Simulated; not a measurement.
# Bi2O4Br2Sr2, a composed functional: a self-consistent calculation at fixed positions

Program: an electronic-structure code (development build), plane waves with its own PAW datasets. The cell is a known structure type with other elements put in, at an estimated volume, with no exact symmetry. It was generated, and needn't be a real material.

## Input

Lengths are in Å, energies in eV and positions fractional. Keys for the starting density, mixing and convergence are left out.

```yaml
crystal:
  lattice:
    - [5.51975341, -0.05562274, -0.0077529]
    - [2.82171762, -6.18166401, 0.03712476]
    - [0.00758942, 0.03610227, -5.37320324]
  atoms:
    - { symbol: Bi, position: [0.03312, 0.855858, 0.768012] }
    - { symbol: Bi, position: [0.917747, 0.175818, 0.252114] }
    - { symbol: O, position: [0.262331, 0.962106, 0.029841] }
    - { symbol: O, position: [0.736512, 0.003489, 0.519018] }
    - { symbol: O, position: [0.792547, 0.967431, 0.030528] }
    - { symbol: O, position: [0.243802, 0.02503, 0.502986] }
    - { symbol: Br, position: [0.720192, 0.494056, 0.732124] }
    - { symbol: Br, position: [0.251014, 0.495889, 0.25373] }
    - { symbol: Sr, position: [0.375326, 0.233142, 0.715861] }
    - { symbol: Sr, position: [0.610588, 0.775039, 0.29102] }
kpoints:
  mp_grid: { grid: [4, 3, 4], shift: [0.0, 0.5, 0.5] }
magnetization:
  spin_polarized: false
scf:
  occupations: { method: methfessel_paxton, width: 0.1211 }
  lower_state_search: "off"
hamiltonian:
  pseudopotentials: { kind: paw }
  xc: { exchange: b88, correlation: pbe }
basis:
  ecutwfc: 420
```

## Result

- Free energy: -39867.2551 eV per cell, -3986.7255 eV per atom (its zero depends on the PAW datasets)
- Energy extrapolated to zero smearing: -39867.2551 eV per cell
- Valence electrons: 88
- k-points at the start of the run: 24
- Spin: not polarised

Electrons near each atom are the smooth valence density's integral over a sphere (radii in Å: Bi 1.40, O 0.95, Br 1.40, Sr 1.40). The spheres may overlap, only waves up to 11 Å⁻¹ are summed, and the values aren't ionic charges.

| Atom | Electrons |
|---|---|
| Bi 1 | 13.34 |
| Bi 2 | 12.88 |
| O 3 | 5.70 |
| O 4 | 5.80 |
| O 5 | 5.87 |
| O 6 | 5.74 |
| Br 7 | 6.17 |
| Br 8 | 6.17 |
| Sr 9 | 8.31 |
| Sr 10 | 8.28 |

Long-wave Fourier components of the smooth valence density, as the integral over the cell of the density times exp(-iG·r), in electrons:

| h k l | d, Å | Re | Im |
|---|---|---|---|
| 0 1 0 | 6.152 | 26.4 | -0.19 |
| 0 0 1 | 5.373 | -3.26 | -1.37 |
| 1 1 0 | 5.074 | 8.50 | 1.00 |
| 1 0 0 | 4.998 | 10.1 | 2.36 |
| 0 1 -1 | 4.074 | 4.92 | 3.81 |
| 0 1 1 | 4.020 | -3.88 | 4.12 |
| 1 1 -1 | 3.694 | 16.0 | 1.44 |
| 1 1 1 | 3.684 | -6.57 | 1.22 |
| 1 0 1 | 3.675 | 10.1 | -0.47 |
| 1 0 -1 | 3.645 | -1.88 | -1.18 |
| 1 2 0 | 3.324 | 3.03 | 0.44 |
| 1 -1 0 | 3.261 | 10.6 | 0.93 |
| 0 2 0 | 3.076 | 7.17 | 4.61 |
| 1 2 -1 | 2.838 | 28.8 | 1.34 |

This state isn't known to be the ground state.
